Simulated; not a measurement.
# Ba2ZnN2, a composed functional: a self-consistent calculation at fixed positions

Program: an electronic-structure code (development build), plane waves with its own PAW datasets. The cell is strained, with displaced atoms. It was generated, and needn't be a real material.

## Input

Lengths are in Å, energies in eV and positions fractional. Keys for the starting density, mixing and convergence are left out.

```yaml
crystal:
  lattice:
    - [-0.008402, 4.141854, -0.001597]
    - [4.151974, -0.008402, 0.003169]
    - [2.066803, 2.069236, -6.537517]
  atoms:
    - { symbol: Ba, position: [0.425844, 0.332271, 0.340538] }
    - { symbol: Ba, position: [0.616399, 0.62688, 0.698952] }
    - { symbol: Zn, position: [0.022505, 0.018547, 0.989079] }
    - { symbol: "N", position: [0.190599, 0.178284, 0.691198] }
    - { symbol: "N", position: [0.911899, 0.864101, 0.274479] }
kpoints:
  mp_grid: { grid: [5, 5, 3], shift: [0.5, 0.0, 0.5] }
magnetization:
  spin_polarized: false
scf:
  occupations: { method: fermi_dirac }
  lower_state_search: "off"
hamiltonian:
  pseudopotentials: { kind: paw }
  xc: { exchange: { rpw86: 0.62, rpbe: 0.38 }, correlation: vwn5 }
basis:
  ecutwfc: 420
```

## Result

- Free energy: -16268.1591 eV per cell, -3253.6318 eV per atom (its zero depends on the PAW datasets)
- Energy extrapolated to zero smearing: -16268.1584 eV per cell
- Valence electrons: 42
- k-points at the start of the run: 38
- Spin: not polarised

Electrons near each atom are the smooth valence density's integral over a sphere (radii in Å: Ba 1.40, Zn 1.40, N 1.02). The spheres may overlap, only waves up to 11 Å⁻¹ are summed, and the values aren't ionic charges.

| Atom | Electrons |
|---|---|
| Ba 1 | 7.53 |
| Ba 2 | 7.45 |
| Zn 3 | 11.72 |
| N 4 | 4.85 |
| N 5 | 4.74 |

Long-wave Fourier components of the smooth valence density, as its integral over the cell times exp(-iG·r), in electrons:

| h k l | d, Å | Re | Im |
|---|---|---|---|
| 0 0 1 | 6.538 | 1.80 | 1.23 |
| 0 1 0 | 3.959 | 8.02 | -2.60 |
| 0 1 1 | 3.955 | 10.5 | -0.57 |
| 1 0 1 | 3.949 | 12.8 | -1.28 |
| 1 0 0 | 3.948 | 6.22 | -2.00 |
| 0 0 2 | 3.269 | -2.99 | 0.95 |
| 0 1 -1 | 3.009 | 8.31 | 1.74 |
| 0 1 2 | 3.004 | 8.96 | -1.18 |
| 1 0 2 | 3.004 | 7.97 | -1.81 |
| 1 0 -1 | 3.001 | 8.32 | 0.87 |
| 1 -1 0 | 2.938 | 21.3 | -3.14 |
| 1 1 1 | 2.926 | 20.5 | -4.71 |
| 1 -1 1 | 2.682 | 1.94 | 2.03 |
| 1 -1 -1 | 2.678 | 6.21 | -0.40 |

This state isn't known to be the ground state.
